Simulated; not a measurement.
# C3AlH7, PBE: a self-consistent calculation at fixed positions

Program: an electronic-structure code (development build), plane waves with its own PAW datasets. The system is an isolated atom, molecule or cluster in a periodic box.

## Input

Lengths are in Å, energies in eV and positions fractional. Keys for the starting density, mixing and convergence are left out.

```yaml
crystal:
  lattice:
    - [12.91485, 0.0, 0.0]
    - [0.0, 11.807692, 0.0]
    - [0.0, 0.0, 10.552406]
  atoms:
    - { symbol: C, position: [0.358583632, 0.37909018, 0.567782737] }
    - { symbol: C, position: [0.416615157, 0.447014581, 0.458601083] }
    - { symbol: Al, position: [0.527467867, 0.511803933, 0.486624456] }
    - { symbol: C, position: [0.660781737, 0.596853672, 0.534140712] }
    - { symbol: H, position: [0.336326487, 0.447456192, 0.646484815] }
    - { symbol: H, position: [0.288848533, 0.345277264, 0.514080856] }
    - { symbol: H, position: [0.410475096, 0.315932655, 0.597479353] }
    - { symbol: H, position: [0.389115497, 0.446448679, 0.353515185] }
    - { symbol: H, position: [0.695073943, 0.551760197, 0.612601931] }
    - { symbol: H, position: [0.636786769, 0.684067345, 0.562843212] }
    - { symbol: H, position: [0.711151467, 0.596832637, 0.451617654] }
kpoints:
  mp_grid: { grid: [1, 1, 1], shift: [0.0, 0.0, 0.0] }
magnetization:
  spin_polarized: false
scf:
  occupations: { method: cold, width: 0.0122 }
  lower_state_search: "off"
hamiltonian:
  pseudopotentials: { kind: paw }
  xc: pbe
basis:
  ecutwfc: 420
```

## Result

- Free energy: -1398.5465 eV per cell, -127.1406 eV per atom (its zero depends on the PAW datasets)
- Energy extrapolated to zero smearing: -1398.5465 eV per cell
- Valence electrons: 22
- k-points at the start of the run: 1
- Spin: not polarised

Electrons near each atom are the smooth valence density's integral over a sphere (radii in Å: C 1.06, Al 1.40, H 0.66). The spheres may overlap, only waves up to 11 Å⁻¹ are summed, and the values aren't ionic charges.

| Atom | Electrons |
|---|---|
| C 1 | 4.41 |
| C 2 | 4.17 |
| Al 3 | 2.73 |
| C 4 | 4.39 |
| H 5 | 0.77 |
| H 6 | 0.82 |
| H 7 | 0.93 |
| H 8 | 0.77 |
| H 9 | 0.88 |
| H 10 | 0.83 |
| H 11 | 0.86 |

Long-wave Fourier components of the smooth valence density, as its integral over the cell times exp(-iG·r), in electrons:

| h k l | d, Å | Re | Im |
|---|---|---|---|
| 1 0 0 | 12.915 | -14.1 | -1.70 |
| 0 1 0 | 11.808 | -17.2 | -2.17 |
| 0 0 1 | 10.552 | -19.1 | 2.48 |
| 1 1 0 | 8.714 | 3.54 | 3.18 |
| 1 -1 0 | 8.714 | 18.8 | -0.82 |
| 1 0 1 | 8.171 | 12.2 | 0.11 |
| 1 0 -1 | 8.171 | 12.2 | 1.97 |
| 0 1 1 | 7.868 | 15.3 | 0.23 |
| 0 1 -1 | 7.868 | 14.4 | 2.97 |
| 1 1 1 | 6.719 | -2.99 | -3.65 |
| 1 1 -1 | 6.719 | -3.05 | -0.76 |
| 1 -1 1 | 6.719 | -15.9 | 2.88 |
| 1 -1 -1 | 6.719 | -16.8 | -1.10 |
| 2 0 0 | 6.457 | -0.91 | 3.95 |

This state isn't known to be the ground state.
